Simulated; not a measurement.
# Ga2B2O6, a composed functional: a self-consistent calculation at fixed positions

Program: an electronic-structure code (development build), plane waves with its own PAW datasets. The cell is disordered. It was generated, and needn't be a real material.

## Input

Lengths are in Å, energies in eV and positions fractional. Keys for the starting density, mixing and convergence are left out.

```yaml
crystal:
  lattice:
    - [4.172007, -0.02129, 0.08532]
    - [-0.558097, 4.740642, 0.041027]
    - [-0.411961, 0.091458, 4.323531]
  atoms:
    - { symbol: Ga, position: [0.522632, 0.776995, 0.37031] }
    - { symbol: Ga, position: [0.286533, 0.334912, 0.66884] }
    - { symbol: B, position: [0.874298, 0.321429, 0.112717] }
    - { symbol: B, position: [0.880216, 0.915388, 0.9971] }
    - { symbol: O, position: [0.99605, 0.939783, 0.577961] }
    - { symbol: O, position: [0.787376, 0.543502, 0.738976] }
    - { symbol: O, position: [0.17262, 0.640629, 0.989777] }
    - { symbol: O, position: [0.423039, 0.177234, 0.137684] }
    - { symbol: O, position: [0.439963, 0.925797, 0.828301] }
    - { symbol: O, position: [0.003986, 0.623755, 0.382128] }
kpoints:
  mp_grid: { grid: [4, 4, 4], shift: [0.0, 0.5, 0.0] }
magnetization:
  spin_polarized: false
scf:
  occupations: { method: fermi_dirac }
  lower_state_search: "off"
hamiltonian:
  pseudopotentials: { kind: paw }
  xc: { exchange: r2scan, correlation: pbe }
basis:
  ecutwfc: 500
```

## Result

- Free energy: -11281.0892 eV per cell, -1128.1089 eV per atom (its zero depends on the PAW datasets)
- Energy extrapolated to zero smearing: -11281.0542 eV per cell
- Valence electrons: 68
- k-points at the start of the run: 32
- Spin: not polarised

Electrons near each atom are the smooth valence density's integral over a sphere (radii in Å: Ga 1.40, B 1.15, O 0.95). The spheres may overlap, only waves up to 11 Å⁻¹ are summed, and the values aren't ionic charges.

| Atom | Electrons |
|---|---|
| Ga 1 | 12.13 |
| Ga 2 | 12.00 |
| B 3 | 2.41 |
| B 4 | 2.44 |
| O 5 | 5.65 |
| O 6 | 5.62 |
| O 7 | 5.63 |
| O 8 | 5.59 |
| O 9 | 5.59 |
| O 10 | 5.61 |

Long-wave Fourier components of the smooth valence density, as its integral over the cell times exp(-iG·r), in electrons:

| h k l | d, Å | Re | Im |
|---|---|---|---|
| 0 1 0 | 4.736 | -2.87 | 9.21 |
| 0 0 1 | 4.330 | -6.86 | 5.41 |
| 1 0 0 | 4.132 | -5.62 | -9.82 |
| 1 -1 0 | 3.315 | 1.11 | 0.48 |
| 0 1 1 | 3.247 | 9.04 | -8.10 |
| 0 1 -1 | 3.146 | -6.48 | -1.45 |
| 1 0 -1 | 3.100 | -5.78 | -5.21 |
| 1 1 0 | 2.944 | -14.1 | 1.97 |
| 1 0 1 | 2.889 | 3.60 | 2.31 |
| 1 -1 -1 | 2.738 | -14.3 | -12.5 |
| 1 -1 1 | 2.538 | -6.61 | 2.99 |
| 1 1 -1 | 2.470 | 4.61 | 4.90 |
| 1 1 1 | 2.401 | -0.16 | 1.53 |
| 0 2 0 | 2.368 | -6.05 | 3.87 |

This state isn't known to be the ground state.
